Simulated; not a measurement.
# LaHg3, revPBE with spin-orbit coupling: a self-consistent calculation at fixed positions

Program: an electronic-structure code (development build), plane waves with its own PAW datasets. The cell is a known structure type with other elements put in, at an estimated volume, with no exact symmetry. It was generated, and needn't be a real material.

## Input

Lengths are in Å, energies in eV and positions fractional. Keys for the starting density, mixing and convergence are left out.

```yaml
crystal:
  lattice:
    - [4.63857992, 0.05609236, -0.03087778]
    - [0.05609236, 4.62928362, -0.09807746]
    - [-0.03087778, -0.09807746, 4.68279111]
  atoms:
    - { symbol: La, position: [0.939098, 0.983179, 0.96298] }
    - { symbol: Hg, position: [0.049671, 0.446884, 0.543358] }
    - { symbol: Hg, position: [0.472824, 0.972756, 0.437781] }
    - { symbol: Hg, position: [0.588997, 0.528506, 0.867846] }
kpoints:
  mp_grid: { grid: [4, 4, 4], shift: [0.5, 0.5, 0.5] }
magnetization:
  noncollinear: true
  spin_orbit: true
scf:
  occupations: { method: fermi_dirac }
hamiltonian:
  pseudopotentials: { kind: paw_fr }
  xc: revpbe
basis:
  ecutwfc: 420
```

## Result

- Free energy: -47855.6356 eV per cell, -11963.9089 eV per atom (its zero depends on the PAW datasets)
- Energy extrapolated to zero smearing: -47855.5865 eV per cell
- Valence electrons: 71
- k-points at the start of the run: 32
- Spin: spinor wavefunctions, with every site's spin moment under 0.01 μB

Electrons near each atom are the smooth valence density's integral over a sphere (radii in Å: La 1.40, Hg 1.40). The spheres may overlap, only waves up to 11 Å⁻¹ are summed, and the values aren't ionic charges.

| Atom | Electrons |
|---|---|
| La 1 | 8.31 |
| Hg 2 | 18.72 |
| Hg 3 | 18.64 |
| Hg 4 | 18.80 |

Long-wave Fourier components of the smooth valence density, as its integral over the cell times exp(-iG·r), in electrons:

| h k l | d, Å | Re | Im |
|---|---|---|---|
| 0 0 1 | 4.679 | -13.0 | 11.7 |
| 1 0 0 | 4.637 | -7.94 | 3.49 |
| 0 1 0 | 4.625 | -8.46 | 1.07 |
| 0 1 -1 | 3.361 | -4.66 | 21.7 |
| 1 0 -1 | 3.315 | 1.87 | 11.5 |
| 1 1 0 | 3.314 | -12.2 | -11.7 |
| 1 0 1 | 3.273 | -9.02 | 13.7 |
| 1 -1 0 | 3.236 | -7.20 | 4.31 |
| 0 1 1 | 3.223 | -4.35 | -12.7 |
| 1 1 -1 | 2.756 | 25.9 | -7.90 |
| 1 -1 1 | 2.688 | 30.2 | 1.75 |
| 1 1 1 | 2.656 | 32.5 | 7.71 |
| 1 -1 -1 | 2.637 | 27.5 | -18.4 |
| 0 0 2 | 2.340 | 16.3 | 12.5 |

This state isn't known to be the ground state.
